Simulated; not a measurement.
# BaMg4Si3, a composed functional: a self-consistent calculation at fixed positions

Program: an electronic-structure code (development build), plane waves with its own PAW datasets. The cell is strained, with displaced atoms. It was generated, and needn't be a real material.

## Input

Lengths are in Å, energies in eV and positions fractional. Keys for the starting density, mixing and convergence are left out.

```yaml
crystal:
  lattice:
    - [4.603821, 0.102329, -0.087513]
    - [0.102329, 4.58854, 0.058965]
    - [-0.163487, 0.110155, 8.904503]
  atoms:
    - { symbol: Ba, position: [0.972675, 0.056858, 0.971045] }
    - { symbol: Mg, position: [0.004437, 0.463417, 0.313658] }
    - { symbol: Mg, position: [0.524553, 0.01591, 0.325923] }
    - { symbol: Mg, position: [0.046493, 0.460367, 0.685896] }
    - { symbol: Mg, position: [0.514006, 0.955434, 0.68922] }
    - { symbol: Si, position: [0.965248, 0.050371, 0.471266] }
    - { symbol: Si, position: [0.487513, 0.467059, 0.137128] }
    - { symbol: Si, position: [0.472359, 0.500327, 0.868763] }
kpoints:
  mp_grid: { grid: [4, 4, 2], shift: [0.0, 0.0, 0.5] }
magnetization:
  spin_polarized: false
scf:
  occupations: { method: fermi_dirac }
  lower_state_search: "off"
hamiltonian:
  pseudopotentials: { kind: paw }
  xc: { exchange: rpw86, correlation: lda }
basis:
  ecutwfc: 420
```

## Result

- Free energy: -15839.9350 eV per cell, -1979.9919 eV per atom (its zero depends on the PAW datasets)
- Energy extrapolated to zero smearing: -15839.9180 eV per cell
- Valence electrons: 62
- k-points at the start of the run: 16
- Spin: not polarised

Electrons near each atom are the smooth valence density's integral over a sphere (radii in Å: Ba 1.40, Mg 1.40, Si 1.40). The spheres may overlap, only waves up to 11 Å⁻¹ are summed, and the values aren't ionic charges.

| Atom | Electrons |
|---|---|
| Ba 1 | 7.46 |
| Mg 2 | 9.07 |
| Mg 3 | 9.06 |
| Mg 4 | 8.98 |
| Mg 5 | 8.93 |
| Si 6 | 3.44 |
| Si 7 | 3.40 |
| Si 8 | 3.47 |

Long-wave Fourier components of the smooth valence density, as the integral over the cell of the density times exp(-iG·r), in electrons:

| h k l | d, Å | Re | Im |
|---|---|---|---|
| 0 0 1 | 8.897 | -5.51 | 1.17 |
| 1 0 0 | 4.598 | 3.26 | 0.35 |
| 0 1 0 | 4.584 | 3.23 | -5.96 |
| 0 0 2 | 4.449 | -15.2 | 4.00 |
| 1 0 -1 | 4.150 | -1.87 | 0.23 |
| 0 1 1 | 4.120 | -3.31 | 0.26 |
| 0 1 -1 | 4.032 | 2.29 | -1.02 |
| 1 0 1 | 4.022 | 3.08 | 0.13 |
| 1 1 0 | 3.322 | -20.7 | -0.95 |
| 1 0 -2 | 3.260 | 7.11 | 0.27 |
| 0 1 2 | 3.236 | 8.07 | 2.54 |
| 1 -1 0 | 3.175 | -20.4 | 11.3 |
| 0 1 -2 | 3.151 | 3.38 | -2.96 |
| 1 0 2 | 3.138 | 2.63 | 2.59 |

This state isn't known to be the ground state.
